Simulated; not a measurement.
# Ni3Co3P3, a composed functional: a self-consistent calculation at fixed positions

Program: an electronic-structure code (development build), plane waves with its own PAW datasets. The cell is a known structure type with other elements put in, at an estimated volume. It was generated, and needn't be a real material.

## Input

Lengths are in Å, energies in eV and positions fractional. Keys for the starting density, mixing and convergence are left out.

```yaml
crystal:
  lattice:
    - [2.80834002, 4.86418273, 0.0]
    - [-2.80834002, 4.86418273, 0.0]
    - [0.0, 0.0, 3.54959656]
  atoms:
    - { symbol: Ni, position: [0.25034, 0.74966, 0.0] }
    - { symbol: Ni, position: [0.74966, 0.0, 0.0] }
    - { symbol: Ni, position: [0.0, 0.25034, 0.0] }
    - { symbol: Co, position: [0.58647, 0.41353, 0.5] }
    - { symbol: Co, position: [0.41353, 0.0, 0.5] }
    - { symbol: Co, position: [0.0, 0.58647, 0.5] }
    - { symbol: P, position: [0.33333, 0.33334, 0.0] }
    - { symbol: P, position: [0.66667, 0.66666, 0.0] }
    - { symbol: P, position: [0.0, 0.0, 0.5] }
kpoints:
  mp_grid: { grid: [4, 4, 5], shift: [0.0, 0.0, 0.0] }
magnetization:
  spin_polarized: false
scf:
  occupations: { method: fermi_dirac, width: 0.0104 }
  lower_state_search: "off"
hamiltonian:
  pseudopotentials: { kind: paw }
  xc: { exchange: r2scan, correlation: pbe }
basis:
  ecutwfc: 500
```

## Result

- Free energy: -35207.8220 eV per cell, -3911.9802 eV per atom (its zero depends on the PAW datasets)
- Energy extrapolated to zero smearing: -35207.8204 eV per cell
- Valence electrons: 120
- k-points at the start of the run: 12
- Spin: not polarised

Electrons near each atom are the smooth valence density's integral over a sphere (radii in Å: Ni 1.38, Co 1.39, P 1.39). The spheres may overlap, only waves up to 11 Å⁻¹ are summed, and the values aren't ionic charges.

| Atom | Electrons |
|---|---|
| Ni 1 | 18.61 |
| Ni 2 | 18.61 |
| Ni 3 | 18.61 |
| Co 4 | 16.94 |
| Co 5 | 16.94 |
| Co 6 | 16.94 |
| P 7 | 5.41 |
| P 8 | 5.41 |
| P 9 | 5.53 |

Long-wave Fourier components of the smooth valence density, as its integral over the cell times exp(-iG·r), in electrons:

| h k l | d, Å | Re | Im |
|---|---|---|---|
| 0 1 0 | 4.864 | 5.25 | 0.00 |
| 1 0 0 | 4.864 | 5.25 | 0.00 |
| 1 1 0 | 4.864 | 5.25 | 0.00 |
| 0 0 1 | 3.550 | 5.41 | 0.00 |
| 0 1 1 | 2.867 | 18.9 | 0.00 |
| 0 1 -1 | 2.867 | 18.9 | 0.00 |
| 1 0 1 | 2.867 | 18.9 | 0.00 |
| 1 0 -1 | 2.867 | 18.9 | 0.00 |
| 1 1 1 | 2.867 | 18.9 | 0.00 |
| 1 1 -1 | 2.867 | 18.9 | 0.00 |
| 1 -1 0 | 2.808 | -24.0 | 3.04 |
| 1 2 0 | 2.808 | -24.0 | 3.04 |
| 2 1 0 | 2.808 | -24.0 | -3.04 |
| 0 2 0 | 2.432 | 9.37 | 0.00 |

This state isn't known to be the ground state.
